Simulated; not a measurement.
# Te16La8Se8, a composed functional: a self-consistent calculation at fixed positions

Program: an electronic-structure code (development build), plane waves with its own PAW datasets. The cell is a crystal's, with a point defect. It was generated, and needn't be a real material.

## Input

Lengths are in Å, energies in eV and positions fractional. Keys for the starting density, mixing and convergence are left out.

```yaml
crystal:
  lattice:
    - [8.296403, 0.008278, 0.044716]
    - [-2.108759, -12.834441, -4.361513]
    - [-0.04484, -0.083158, -8.455475]
  atoms:
    - { symbol: Te, position: [0.53948, 0.134991, 0.315317] }
    - { symbol: Te, position: [0.024339, 0.142768, 0.316261] }
    - { symbol: Te, position: [0.049111, 0.145858, 0.800449] }
    - { symbol: Te, position: [0.539422, 0.139674, 0.804339] }
    - { symbol: Te, position: [0.454654, 0.857457, 0.196638] }
    - { symbol: La, position: [0.974044, 0.859969, 0.207521] }
    - { symbol: Te, position: [0.962042, 0.851126, 0.696496] }
    - { symbol: Te, position: [0.457953, 0.861958, 0.692774] }
    - { symbol: Te, position: [0.705322, 0.860466, 0.44784] }
    - { symbol: Te, position: [0.206201, 0.862169, 0.449163] }
    - { symbol: Te, position: [0.211872, 0.865021, 0.939751] }
    - { symbol: Te, position: [0.71054, 0.867014, 0.931481] }
    - { symbol: Te, position: [0.298022, 0.144023, 0.041962] }
    - { symbol: Te, position: [0.78511, 0.144222, 0.058529] }
    - { symbol: Te, position: [0.787848, 0.141571, 0.55283] }
    - { symbol: Te, position: [0.278165, 0.141238, 0.55074] }
    - { symbol: Se, position: [0.849122, 0.409168, 0.172605] }
    - { symbol: Se, position: [0.349278, 0.408, 0.174569] }
    - { symbol: Se, position: [0.351112, 0.404605, 0.665826] }
    - { symbol: Se, position: [0.851802, 0.401786, 0.659233] }
    - { symbol: Se, position: [0.149206, 0.590959, 0.333942] }
    - { symbol: Se, position: [0.651524, 0.591421, 0.33798] }
    - { symbol: Se, position: [0.642969, 0.593357, 0.830636] }
    - { symbol: Se, position: [0.142126, 0.595382, 0.818352] }
    - { symbol: La, position: [0.911618, 0.646761, 0.044676] }
    - { symbol: La, position: [0.41186, 0.650404, 0.057503] }
    - { symbol: La, position: [0.414001, 0.649415, 0.542097] }
    - { symbol: Te, position: [0.88864, 0.647171, 0.560486] }
    - { symbol: La, position: [0.088426, 0.361863, 0.436478] }
    - { symbol: La, position: [0.594378, 0.342086, 0.445482] }
    - { symbol: La, position: [0.583324, 0.34466, 0.953538] }
    - { symbol: La, position: [0.087446, 0.348294, 0.952912] }
kpoints:
  mp_grid: { grid: [3, 2, 3], shift: [0.0, 0.0, 0.5] }
magnetization:
  spin_polarized: false
scf:
  occupations: { method: fermi_dirac }
  lower_state_search: "off"
hamiltonian:
  pseudopotentials: { kind: paw }
  xc: { exchange: { rpw86: 0.3, slater: 0.7 }, correlation: lda }
basis:
  ecutwfc: 420
```

## Result

- Free energy: -203294.6350 eV per cell, -6352.9573 eV per atom (its zero depends on the PAW datasets)
- Energy extrapolated to zero smearing: -203294.4445 eV per cell
- Valence electrons: 472
- k-points at the start of the run: 10
- Spin: not polarised

Electrons near each atom are the smooth valence density's integral over a sphere (radii in Å: Te 1.40, La 1.40, Se 1.40). The spheres may overlap, only waves up to 11 Å⁻¹ are summed, and the values aren't ionic charges.

| Atom | Electrons |
|---|---|
| Te 1 | 14.16 |
| Te 2 | 14.18 |
| Te 3 | 14.16 |
| Te 4 | 14.16 |
| Te 5 | 14.17 |
| La 6 | 8.33 |
| Te 7 | 14.18 |
| Te 8 | 14.12 |
| Te 9 | 14.21 |
| Te 10 | 14.27 |
| Te 11 | 14.24 |
| Te 12 | 14.19 |
| Te 13 | 14.17 |
| Te 14 | 14.17 |
| Te 15 | 14.19 |
| Te 16 | 14.16 |
| Se 17 | 15.18 |
| Se 18 | 15.15 |
| Se 19 | 15.13 |
| Se 20 | 15.09 |
| Se 21 | 15.13 |
| Se 22 | 15.08 |
| Se 23 | 15.10 |
| Se 24 | 15.06 |
| La 25 | 8.22 |
| La 26 | 8.21 |
| La 27 | 8.21 |
| Te 28 | 13.92 |
| La 29 | 8.24 |
| La 30 | 8.23 |
| La 31 | 8.21 |
| La 32 | 8.20 |

Long-wave Fourier components of the smooth valence density, as the integral over the cell of the density times exp(-iG·r), in electrons:

| h k l | d, Å | Re | Im |
|---|---|---|---|
| 0 1 0 | 12.789 | -2.17 | -1.83 |
| 1 0 0 | 8.187 | -1.71 | 2.46 |
| 0 1 1 | 8.074 | -4.86 | -0.83 |
| 0 0 1 | 7.981 | -14.1 | 8.84 |
| 1 -1 0 | 7.465 | -7.70 | -3.10 |
| 1 1 0 | 6.438 | -8.74 | -4.76 |
| 0 2 0 | 6.394 | -19.3 | -9.90 |
| 0 2 1 | 6.062 | -0.44 | -1.79 |
| 0 1 -1 | 5.946 | 10.1 | -11.2 |
| 1 -1 -1 | 5.923 | -10.7 | -4.11 |
| 1 0 1 | 5.843 | -9.52 | 1.13 |
| 1 0 -1 | 5.594 | -6.61 | -12.7 |
| 1 1 1 | 5.588 | -2.21 | -5.80 |
| 1 -2 0 | 5.489 | -9.73 | 6.33 |

This state isn't known to be the ground state.
